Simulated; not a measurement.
# CrB2Fe2, PBE: a self-consistent calculation at fixed positions

Program: an electronic-structure code (development build), plane waves with its own PAW datasets. The cell is a known structure type with other elements put in, at an estimated volume. It was generated, and needn't be a real material.

## Input

Lengths are in Å, energies in eV and positions fractional. Keys for the starting density, mixing and convergence are left out.

```yaml
crystal:
  lattice:
    - [2.91276679, 0.0, 0.0]
    - [1.45638339, -5.50366413, 0.0]
    - [0.0, 0.0, -2.86493459]
  atoms:
    - { symbol: Cr, position: [0.0, 0.0, 0.0], spin: 3, spin_axis: [0.0, 0.0, -1.0] }
    - { symbol: B, position: [0.22, 0.56, 0.0] }
    - { symbol: B, position: [0.78, 0.44, 0.0] }
    - { symbol: Fe, position: [0.352, 0.296, 0.5], spin: -4, spin_axis: [0.0, 0.0, -1.0] }
    - { symbol: Fe, position: [0.648, 0.704, 0.5], spin: 4, spin_axis: [0.0, 0.0, -1.0] }
kpoints:
  mp_grid: { grid: [6, 3, 6], shift: [0.5, 0.5, 0.5] }
magnetization:
  noncollinear: true
  spin_orbit: false
scf:
  occupations: { method: fermi_dirac, width: 0.0679 }
hamiltonian:
  pseudopotentials: { kind: paw }
  xc: pbe
basis:
  ecutwfc: 420
```

## Result

- Free energy: -12650.8707 eV per cell, -2530.1741 eV per atom (its zero depends on the PAW datasets)
- Energy extrapolated to zero smearing: -12650.8422 eV per cell
- Valence electrons: 52
- k-points at the start of the run: 27
- Spin: spinor wavefunctions
- Total spin moment of the cell: about (0.0, 0.0, -4.7) μB

Electrons near each atom are the smooth valence density's integral over a sphere (radii in Å: Cr 1.40, B 1.15, Fe 1.40). The spheres may overlap, only waves up to 11 Å⁻¹ are summed, and the values aren't ionic charges. The spin moments are the program's own, under a smooth weight round each atom that overlaps its neighbours', so an atom can show some of a neighbour's spin and they needn't add up to the total.

| Atom | Electrons | Spin moment (x, y, z), μB |
|---|---|---|
| Cr 1 | 13.51 | 0.00, 0.00, -1.51 |
| B 2 | 3.77 | 0.00, 0.00, -0.15 |
| B 3 | 3.77 | 0.00, 0.00, -0.15 |
| Fe 4 | 16.45 | 0.00, 0.00, -1.47 |
| Fe 5 | 16.45 | 0.00, 0.00, -1.47 |

Long-wave Fourier components of the smooth valence density, as its integral over the cell times exp(-iG·r), in electrons:

| h k l | d, Å | Re | Im |
|---|---|---|---|
| 0 1 0 | 5.504 | -0.34 | 0.00 |
| 0 0 1 | 2.865 | -10.6 | 0.00 |
| 1 0 0 | 2.816 | -3.73 | 0.00 |
| 1 1 0 | 2.816 | -3.73 | 0.00 |
| 0 2 0 | 2.752 | -7.51 | 0.00 |
| 0 1 1 | 2.541 | 12.1 | 0.00 |
| 0 1 -1 | 2.541 | 12.1 | 0.00 |
| 1 -1 0 | 2.281 | 24.4 | 0.00 |
| 1 2 0 | 2.281 | 24.4 | 0.00 |
| 1 0 1 | 2.008 | 16.8 | 0.00 |
| 1 0 -1 | 2.008 | 16.8 | 0.00 |
| 1 1 1 | 2.008 | 16.8 | 0.00 |
| 1 1 -1 | 2.008 | 16.8 | 0.00 |
| 0 2 1 | 1.985 | 21.2 | 0.00 |

This state isn't known to be the ground state.
